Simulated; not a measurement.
# Mn4O4, r2SCAN: a self-consistent calculation at fixed positions

Program: an electronic-structure code (development build), plane waves with its own PAW datasets. The cell is strained, with displaced atoms. It was generated, and needn't be a real material.

## Input

Lengths are in Å, energies in eV and positions fractional. Keys for the starting density, mixing and convergence are left out.

```yaml
crystal:
  lattice:
    - [-2.286278, 4.576909, 2.246125]
    - [2.039328, -2.401244, 4.470877]
    - [2.124356, 2.263249, -0.111511]
  atoms:
    - { symbol: Mn, position: [0.023407, 0.99126, 0.008697] }
    - { symbol: Mn, position: [0.994352, 0.507129, 0.499473] }
    - { symbol: Mn, position: [0.505725, 0.78129, 0.771601] }
    - { symbol: Mn, position: [0.44031, 0.240152, 0.288159] }
    - { symbol: O, position: [0.205155, 0.35252, 0.956365] }
    - { symbol: O, position: [0.237823, 0.84917, 0.409265] }
    - { symbol: O, position: [0.731812, 0.12588, 0.6737] }
    - { symbol: O, position: [0.748936, 0.659186, 0.109723] }
kpoints:
  mp_grid: { grid: [4, 4, 6], shift: [0.5, 0.0, 0.0] }
magnetization:
  spin_polarized: false
scf:
  occupations: { method: fermi_dirac }
  lower_state_search: "off"
hamiltonian:
  pseudopotentials: { kind: paw }
  xc: r2scan
basis:
  ecutwfc: 500
```

## Result

- Free energy: -17881.4256 eV per cell, -2235.1782 eV per atom (its zero depends on the PAW datasets)
- Energy extrapolated to zero smearing: -17881.1285 eV per cell
- Valence electrons: 84
- k-points at the start of the run: 48
- Spin: not polarised

Electrons near each atom are the smooth valence density's integral over a sphere (radii in Å: Mn 1.40, O 0.95). The spheres may overlap, only waves up to 11 Å⁻¹ are summed, and the values aren't ionic charges.

| Atom | Electrons |
|---|---|
| Mn 1 | 14.43 |
| Mn 2 | 14.39 |
| Mn 3 | 14.33 |
| Mn 4 | 14.19 |
| O 5 | 5.69 |
| O 6 | 5.69 |
| O 7 | 5.60 |
| O 8 | 5.63 |

Long-wave Fourier components of the smooth valence density, as its integral over the cell times exp(-iG·r), in electrons:

| h k l | d, Å | Re | Im |
|---|---|---|---|
| 0 1 0 | 5.372 | 4.20 | 1.85 |
| 1 0 0 | 5.254 | 2.04 | -5.49 |
| 1 -1 0 | 4.106 | 1.02 | -1.72 |
| 1 1 0 | 3.482 | -8.85 | -1.34 |
| 1 0 1 | 2.975 | -4.61 | -1.69 |
| 0 0 1 | 2.958 | 0.88 | -0.47 |
| 1 -1 1 | 2.764 | 3.02 | -2.89 |
| 0 2 0 | 2.686 | -3.54 | 2.68 |
| 0 1 -1 | 2.638 | 23.0 | -1.17 |
| 2 0 0 | 2.627 | 19.6 | -0.09 |
| 1 -2 0 | 2.568 | 20.9 | 3.21 |
| 0 1 1 | 2.547 | 0.70 | 4.35 |
| 2 -1 0 | 2.529 | -4.34 | -4.95 |
| 1 1 1 | 2.466 | 20.3 | -1.46 |

This state isn't known to be the ground state.
